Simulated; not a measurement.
# RhSr3Sn2S8, r2SCAN: a self-consistent calculation at fixed positions

Program: an electronic-structure code (development build), plane waves with its own PAW datasets. The cell is a crystal's, with a point defect. It was generated, and needn't be a real material.

## Input

Lengths are in Å, energies in eV and positions fractional. Keys for the starting density, mixing and convergence are left out.

```yaml
crystal:
  lattice:
    - [-9.453356, -0.021429, -0.01089]
    - [-0.00712, -4.86621, 3.398877]
    - [0.015026, 4.901323, 3.448861]
  atoms:
    - { symbol: Rh, position: [0.007211, 0.177709, 0.184343] }
    - { symbol: Sr, position: [0.503114, 0.199704, 0.190467] }
    - { symbol: Sr, position: [0.756146, 0.440428, 0.845239] }
    - { symbol: Sr, position: [0.2528, 0.858746, 0.471144] }
    - { symbol: Sn, position: [0.765232, 0.935762, 0.485874] }
    - { symbol: Sn, position: [0.253451, 0.433292, 0.899421] }
    - { symbol: S, position: [0.934793, 0.065295, 0.641708] }
    - { symbol: S, position: [0.048642, 0.64386, 0.125521] }
    - { symbol: S, position: [0.56676, 0.10635, 0.637442] }
    - { symbol: S, position: [0.443003, 0.654372, 0.079435] }
    - { symbol: S, position: [0.75658, 0.502016, 0.404476] }
    - { symbol: S, position: [0.257537, 0.396047, 0.508326] }
    - { symbol: S, position: [0.750987, 0.95888, 0.1096] }
    - { symbol: S, position: [0.242748, 0.103662, 0.937994] }
kpoints:
  mp_grid: { grid: [2, 3, 3], shift: [0.5, 0.0, 0.0] }
magnetization:
  spin_polarized: false
scf:
  occupations: { method: fermi_dirac }
  lower_state_search: "off"
hamiltonian:
  pseudopotentials: { kind: paw }
  xc: r2scan
basis:
  ecutwfc: 500
```

## Result

- Free energy: -36412.6621 eV per cell, -2600.9044 eV per atom (its zero depends on the PAW datasets)
- Energy extrapolated to zero smearing: -36412.5486 eV per cell
- Valence electrons: 123
- k-points at the start of the run: 9
- Spin: not polarised

Electrons near each atom are the smooth valence density's integral over a sphere (radii in Å: Rh 1.40, Sr 1.40, Sn 1.40, S 1.32). The spheres may overlap, only waves up to 11 Å⁻¹ are summed, and the values aren't ionic charges.

| Atom | Electrons |
|---|---|
| Rh 1 | 15.69 |
| Sr 2 | 8.12 |
| Sr 3 | 8.16 |
| Sr 4 | 8.12 |
| Sn 5 | 13.32 |
| Sn 6 | 12.94 |
| S 7 | 6.05 |
| S 8 | 5.29 |
| S 9 | 5.64 |
| S 10 | 5.50 |
| S 11 | 5.39 |
| S 12 | 5.49 |
| S 13 | 5.49 |
| S 14 | 5.79 |

Long-wave Fourier components of the smooth valence density, as its integral over the cell times exp(-iG·r), in electrons:

| h k l | d, Å | Re | Im |
|---|---|---|---|
| 1 0 0 | 9.453 | 8.62 | 0.32 |
| 0 0 1 | 5.634 | 4.04 | -11.8 |
| 0 1 0 | 5.580 | 8.82 | -19.1 |
| 0 1 -1 | 4.883 | -16.0 | -1.78 |
| 1 0 -1 | 4.849 | -0.92 | -6.28 |
| 1 0 1 | 4.830 | 4.40 | -20.7 |
| 1 1 0 | 4.807 | 1.75 | 8.53 |
| 1 -1 0 | 4.804 | 8.76 | 18.1 |
| 2 0 0 | 4.727 | -19.0 | 2.52 |
| 1 1 -1 | 4.347 | 3.54 | -2.51 |
| 1 -1 1 | 4.331 | 8.48 | 1.30 |
| 2 0 -1 | 3.629 | 14.4 | 19.7 |
| 2 0 1 | 3.613 | 10.9 | -23.5 |
| 2 1 0 | 3.608 | 7.02 | -13.2 |

This state isn't known to be the ground state.
